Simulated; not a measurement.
# Au2Si2Ce, r2SCAN: a self-consistent calculation at fixed positions

Program: an electronic-structure code (development build), plane waves with its own PAW datasets. The cell is strained, with displaced atoms. It was generated, and needn't be a real material.

## Input

Lengths are in Å, energies in eV and positions fractional. Keys for the starting density, mixing and convergence are left out.

```yaml
crystal:
  lattice:
    - [-0.035471, 4.421646, 0.024099]
    - [4.333976, -0.035471, 0.034902]
    - [2.107814, 2.164475, -5.094004]
  atoms:
    - { symbol: Au, position: [0.738684, 0.256682, 0.506949] }
    - { symbol: Au, position: [0.25209, 0.750134, 0.493541] }
    - { symbol: Si, position: [0.389923, 0.38315, 0.22344] }
    - { symbol: Si, position: [0.614727, 0.614376, 0.769708] }
    - { symbol: Ce, position: [0.005908, 0.988664, 0.009924] }
kpoints:
  mp_grid: { grid: [5, 5, 4], shift: [0.0, 0.0, 0.0] }
magnetization:
  spin_polarized: false
scf:
  occupations: { method: methfessel_paxton, width: 0.0838 }
  lower_state_search: standard
hamiltonian:
  pseudopotentials: { kind: paw }
  xc: r2scan
basis:
  ecutwfc: 500
```

## Result

- Free energy: -34197.7394 eV per cell, -6839.5479 eV per atom (its zero depends on the PAW datasets)
- Energy extrapolated to zero smearing: -34197.7409 eV per cell
- Valence electrons: 58
- k-points at the start of the run: 51
- Spin: not polarised

Electrons near each atom are the smooth valence density's integral over a sphere (radii in Å: Au 1.40, Si 1.40, Ce 1.40). The spheres may overlap, only waves up to 11 Å⁻¹ are summed, and the values aren't ionic charges.

| Atom | Electrons |
|---|---|
| Au 1 | 18.02 |
| Au 2 | 18.02 |
| Si 3 | 3.51 |
| Si 4 | 3.52 |
| Ce 5 | 9.23 |

Long-wave Fourier components of the smooth valence density, as the integral over the cell of the density times exp(-iG·r), in electrons:

| h k l | d, Å | Re | Im |
|---|---|---|---|
| 0 0 1 | 5.123 | -22.7 | -0.46 |
| 1 0 0 | 4.076 | 2.50 | -0.25 |
| 1 0 1 | 4.043 | 3.69 | -0.70 |
| 0 1 0 | 4.014 | 3.13 | 0.47 |
| 0 1 1 | 3.968 | 5.42 | -0.07 |
| 1 -1 0 | 3.120 | -17.1 | -1.81 |
| 1 1 1 | 3.070 | -17.1 | -0.24 |
| 1 0 -1 | 2.717 | 6.29 | 0.13 |
| 0 1 -1 | 2.704 | 3.95 | 0.49 |
| 1 0 2 | 2.688 | 5.22 | -0.55 |
| 1 -1 1 | 2.669 | 24.6 | 0.42 |
| 0 1 2 | 2.661 | 2.02 | -0.11 |
| 1 -1 -1 | 2.660 | 24.5 | 0.91 |
| 1 1 0 | 2.656 | 24.6 | 0.27 |

This state isn't known to be the ground state. Spin polarisation was switched off, and a magnetic state may lie much lower.
